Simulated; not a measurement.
# FO3I2Bi2Ba2, LDA: a self-consistent calculation at fixed positions

Program: an electronic-structure code (development build), plane waves with its own PAW datasets. The cell is a crystal's, with a point defect. It was generated, and needn't be a real material.

## Input

Lengths are in Å, energies in eV and positions fractional. Keys for the starting density, mixing and convergence are left out.

```yaml
crystal:
  lattice:
    - [5.845557, -0.084018, -0.007381]
    - [3.020158, -7.002913, -0.054737]
    - [0.007103, -0.042382, -5.731092]
  atoms:
    - { symbol: F, position: [0.236447, 0.992353, 0.976555] }
    - { symbol: O, position: [0.797316, 0.99119, 0.480596] }
    - { symbol: O, position: [0.740878, 0.983013, 0.005323] }
    - { symbol: O, position: [0.239989, 0.016307, 0.509646] }
    - { symbol: I, position: [0.759934, 0.53647, 0.775511] }
    - { symbol: I, position: [0.230969, 0.479977, 0.270731] }
    - { symbol: Bi, position: [0.071334, 0.858745, 0.756175] }
    - { symbol: Bi, position: [0.945196, 0.137525, 0.262695] }
    - { symbol: Ba, position: [0.35698, 0.216831, 0.7372] }
    - { symbol: Ba, position: [0.626659, 0.771554, 0.220552] }
kpoints:
  mp_grid: { grid: [4, 3, 3], shift: [0.0, 0.5, 0.5] }
magnetization:
  spin_polarized: false
scf:
  occupations: { method: fermi_dirac, width: 0.0923 }
  lower_state_search: "off"
hamiltonian:
  pseudopotentials: { kind: paw }
  xc: lda
total_charge: 1
basis:
  ecutwfc: 420
```

## Result

- Free energy: -52919.1521 eV per cell, -5291.9152 eV per atom (its zero depends on the PAW datasets)
- Energy extrapolated to zero smearing: -52919.1521 eV per cell
- Valence electrons: 108
- k-points at the start of the run: 19
- Spin: not polarised

Electrons near each atom are the smooth valence density's integral over a sphere (radii in Å: F 0.96, O 0.95, I 1.40, Bi 1.40, Ba 1.40). The spheres may overlap, only waves up to 11 Å⁻¹ are summed, and the values aren't ionic charges.

| Atom | Electrons |
|---|---|
| F 1 | 6.75 |
| O 2 | 5.64 |
| O 3 | 5.57 |
| O 4 | 5.65 |
| I 5 | 15.14 |
| I 6 | 15.12 |
| Bi 7 | 12.76 |
| Bi 8 | 12.79 |
| Ba 9 | 7.44 |
| Ba 10 | 7.45 |

Long-wave Fourier components of the smooth valence density, as its integral over the cell times exp(-iG·r), in electrons:

| h k l | d, Å | Re | Im |
|---|---|---|---|
| 0 1 0 | 6.958 | 13.1 | 2.53 |
| 0 0 1 | 5.731 | 1.57 | 0.49 |
| 1 1 0 | 5.443 | 2.61 | -2.68 |
| 1 0 0 | 5.334 | 17.3 | -2.55 |
| 0 1 1 | 4.456 | -9.27 | 5.25 |
| 0 1 -1 | 4.392 | 9.75 | 3.29 |
| 1 1 1 | 3.962 | 9.18 | -4.94 |
| 1 1 -1 | 3.931 | -13.0 | -3.58 |
| 1 0 -1 | 3.912 | 4.62 | 4.48 |
| 1 0 1 | 3.897 | -9.50 | 2.82 |
| 1 2 0 | 3.684 | 17.5 | -1.36 |
| 1 -1 0 | 3.584 | 16.0 | -1.16 |
| 0 2 0 | 3.479 | 29.9 | -1.76 |
| 1 2 1 | 3.118 | -39.5 | 2.97 |

This state isn't known to be the ground state.
